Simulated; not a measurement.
# MgSe, a composed functional: a self-consistent calculation at fixed positions

Program: an electronic-structure code (development build), plane waves with its own PAW datasets. The cell is a known structure type with other elements put in, at an estimated volume. It was generated, and needn't be a real material.

## Input

Lengths are in Å, energies in eV and positions fractional. Keys for the starting density, mixing and convergence are left out.

```yaml
crystal:
  lattice:
    - [0.0, 2.730328, 2.730328]
    - [2.730328, 0.0, 2.730328]
    - [2.730328, 2.730328, 0.0]
  atoms:
    - { symbol: Mg, position: [0.0, 0.0, 0.0] }
    - { symbol: Se, position: [0.5, 0.5, 0.5] }
kpoints:
  mp_grid: { grid: [3, 3, 3], shift: [0, 0, 0] }
magnetization:
  spin_polarized: false
scf:
  occupations: { method: fermi_dirac }
hamiltonian:
  pseudopotentials: { kind: paw }
  xc: { preset: r2scan0, exx: 0.323 }
basis:
  ecutwfc: 500
```

## Result

The hybrid ran on the mesh above. Its free energy and density were then corrected to a 6×6×6 mesh, by adding the change that an r2SCAN run showed between the two meshes.

- Free energy: -7406.4370 eV per cell, -3703.2185 eV per atom (its zero depends on the PAW datasets)
- Valence electrons: 26
- k-points at the start of the run: 4
- Spin: not polarised

Electrons near each atom are the smooth valence density's integral over a sphere (radii in Å: Mg 1.40, Se 1.40). The spheres may overlap, only waves up to 11 Å⁻¹ are summed, and the values aren't ionic charges.

| Atom | Electrons |
|---|---|
| Mg 1 | 8.84 |
| Se 2 | 15.26 |

Long-wave Fourier components of the smooth valence density, as its integral over the cell times exp(-iG·r), in electrons:

| h k l | d, Å | Re | Im |
|---|---|---|---|
| 0 1 0 | 3.153 | -4.15 | 0.00 |
| 1 0 0 | 3.153 | -4.15 | 0.00 |
| 1 1 1 | 3.153 | -4.15 | 0.00 |
| 0 0 1 | 3.153 | -4.15 | 0.00 |
| 0 1 1 | 2.730 | 17.0 | 0.00 |
| 1 0 1 | 2.730 | 17.0 | 0.00 |
| 1 1 0 | 2.730 | 17.0 | 0.00 |
| 1 -1 0 | 1.931 | 13.1 | 0.00 |
| 0 1 -1 | 1.931 | 13.1 | 0.00 |
| 1 0 -1 | 1.931 | 13.1 | 0.00 |
| 1 1 2 | 1.931 | 13.1 | 0.00 |
| 1 2 1 | 1.931 | 13.1 | 0.00 |
| 2 1 1 | 1.931 | 13.1 | 0.00 |
| 0 2 1 | 1.646 | -1.20 | 0.00 |

This state isn't known to be the ground state.
